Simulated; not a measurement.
# Ce4Ge4N2, PBE: a self-consistent calculation at fixed positions

Program: an electronic-structure code (development build), plane waves with its own PAW datasets. The cell is a known structure type with other elements put in, then strained and with its atoms displaced. It was generated, and needn't be a real material.

## Input

Lengths are in Å, energies in eV and positions fractional. Keys for the starting density, mixing and convergence are left out.

```yaml
crystal:
  lattice:
    - [7.320368, 0.001057, 0.003031]
    - [0.001057, 7.325114, 0.000766]
    - [0.001785, 0.000451, 4.313858]
  atoms:
    - { symbol: Ce, position: [0.163187, 0.675758, 0.496373] }
    - { symbol: Ce, position: [0.317146, 0.180224, 0.471625] }
    - { symbol: Ce, position: [0.798306, 0.329807, 0.517579] }
    - { symbol: Ce, position: [0.675414, 0.819632, 0.49532] }
    - { symbol: Ge, position: [0.378509, 0.876948, 0.026968] }
    - { symbol: Ge, position: [0.115964, 0.387608, 0.982793] }
    - { symbol: Ge, position: [0.620531, 0.116636, 0.009995] }
    - { symbol: Ge, position: [0.889086, 0.619497, 0.010538] }
    - { symbol: "N", position: [0.006326, 0.003795, 0.006248] }
    - { symbol: "N", position: [0.510597, 0.481372, 0.98929] }
kpoints:
  mp_grid: { grid: [3, 3, 4], shift: [0.5, 0.5, 0.0] }
magnetization:
  spin_polarized: false
scf:
  occupations: { method: fermi_dirac }
  lower_state_search: "off"
hamiltonian:
  pseudopotentials: { kind: paw }
  xc: pbe
basis:
  ecutwfc: 420
```

## Result

- Free energy: -44249.1648 eV per cell, -4424.9165 eV per atom (its zero depends on the PAW datasets)
- Energy extrapolated to zero smearing: -44248.7236 eV per cell
- Valence electrons: 114
- k-points at the start of the run: 19
- Spin: not polarised

Electrons near each atom are the smooth valence density's integral over a sphere (radii in Å: Ce 1.40, Ge 1.40, N 1.02). The spheres may overlap, only waves up to 11 Å⁻¹ are summed, and the values aren't ionic charges.

| Atom | Electrons |
|---|---|
| Ce 1 | 9.34 |
| Ce 2 | 9.31 |
| Ce 3 | 9.31 |
| Ce 4 | 9.33 |
| Ge 5 | 13.02 |
| Ge 6 | 13.06 |
| Ge 7 | 13.04 |
| Ge 8 | 13.11 |
| N 9 | 4.26 |
| N 10 | 4.28 |

Long-wave Fourier components of the smooth valence density, as its integral over the cell times exp(-iG·r), in electrons:

| h k l | d, Å | Re | Im |
|---|---|---|---|
| 0 1 0 | 7.325 | -1.22 | 0.33 |
| 1 0 0 | 7.320 | 0.42 | 0.55 |
| 1 1 0 | 5.179 | -23.4 | 1.52 |
| 1 -1 0 | 5.177 | -24.7 | -2.56 |
| 0 0 1 | 4.314 | 25.4 | -2.94 |
| 1 0 1 | 3.718 | -0.22 | 1.75 |
| 0 1 1 | 3.717 | 2.11 | -3.55 |
| 0 1 -1 | 3.717 | -1.87 | 3.29 |
| 1 0 -1 | 3.715 | 2.22 | -3.02 |
| 0 2 0 | 3.663 | -3.14 | 0.87 |
| 2 0 0 | 3.660 | -3.48 | -3.23 |
| 1 1 1 | 3.316 | -10.5 | 1.64 |
| 1 -1 1 | 3.315 | -13.9 | 2.10 |
| 1 -1 -1 | 3.313 | -9.47 | -0.36 |

This state isn't known to be the ground state.
